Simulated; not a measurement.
# LaCo2B2, PBE +U: a self-consistent calculation at fixed positions

Program: an electronic-structure code (development build), plane waves with its own PAW datasets. The cell is strained, with displaced atoms. It was generated, and needn't be a real material.

## Input

Lengths are in Å, energies in eV and positions fractional. Keys for the starting density, mixing and convergence are left out.

```yaml
crystal:
  lattice:
    - [0.058366, 3.557179, 0.15122]
    - [3.597008, 0.058366, 0.014409]
    - [1.807333, 1.594165, -5.058805]
  atoms:
    - { symbol: La, position: [0.970987, 0.037071, 0.051767] }
    - { symbol: Co, position: [0.794935, 0.217171, 0.481561] }
    - { symbol: Co, position: [0.25541, 0.724685, 0.495552] }
    - { symbol: B, position: [0.309539, 0.359655, 0.261888] }
    - { symbol: B, position: [0.656276, 0.563163, 0.77912] }
kpoints:
  mp_grid: { grid: [5, 5, 4], shift: [0.0, 0.5, 0.0] }
magnetization:
  spin_polarized: false
scf:
  occupations: { method: methfessel_paxton, width: 0.1985 }
  lower_state_search: "off"
hamiltonian:
  pseudopotentials: { kind: paw }
  xc: pbe
  hubbard:
    projectors: all-electron-ortho-atomic
    sites: [{ species: Co, l: d, u_eff: 6.08 }]
basis:
  ecutwfc: 420
```

## Result

- Free energy: -16803.5802 eV per cell, -3360.7160 eV per atom (its zero depends on the PAW datasets)
- Energy extrapolated to zero smearing: -16803.5808 eV per cell
- Valence electrons: 51
- k-points at the start of the run: 51
- Spin: not polarised

Electrons near each atom are the smooth valence density's integral over a sphere (radii in Å: La 1.40, Co 1.39, B 1.15). The spheres may overlap, only waves up to 11 Å⁻¹ are summed, and the values aren't ionic charges.

| Atom | Electrons |
|---|---|
| La 1 | 8.53 |
| Co 2 | 17.20 |
| Co 3 | 17.06 |
| B 4 | 2.95 |
| B 5 | 2.55 |

Eigenvalues of the Hubbard occupation matrices (for one spin):

- Co 2 3d: 0.63 0.74 0.85 0.87 0.90
- Co 3 3d: 0.62 0.80 0.80 0.87 0.90

Long-wave Fourier components of the smooth valence density, as its integral over the cell times exp(-iG·r), in electrons:

| h k l | d, Å | Re | Im |
|---|---|---|---|
| 0 0 1 | 5.128 | -23.0 | -4.68 |
| 1 0 0 | 3.442 | 6.79 | 0.20 |
| 0 1 0 | 3.399 | 2.87 | -1.72 |
| 0 1 1 | 3.387 | 0.33 | -3.32 |
| 1 0 1 | 3.268 | -0.35 | -0.41 |
| 1 0 -1 | 2.571 | 0.43 | 2.71 |
| 1 1 1 | 2.567 | -18.4 | -2.85 |
| 0 0 2 | 2.564 | 23.1 | 2.12 |
| 1 -1 0 | 2.485 | -17.0 | 8.39 |
| 0 1 -1 | 2.485 | 4.12 | 0.61 |
| 0 1 2 | 2.470 | 5.42 | -1.25 |
| 1 0 2 | 2.364 | 3.46 | -1.10 |
| 1 1 0 | 2.357 | 23.9 | 0.33 |
| 1 -1 -1 | 2.286 | 20.3 | -6.96 |

This state isn't known to be the ground state.
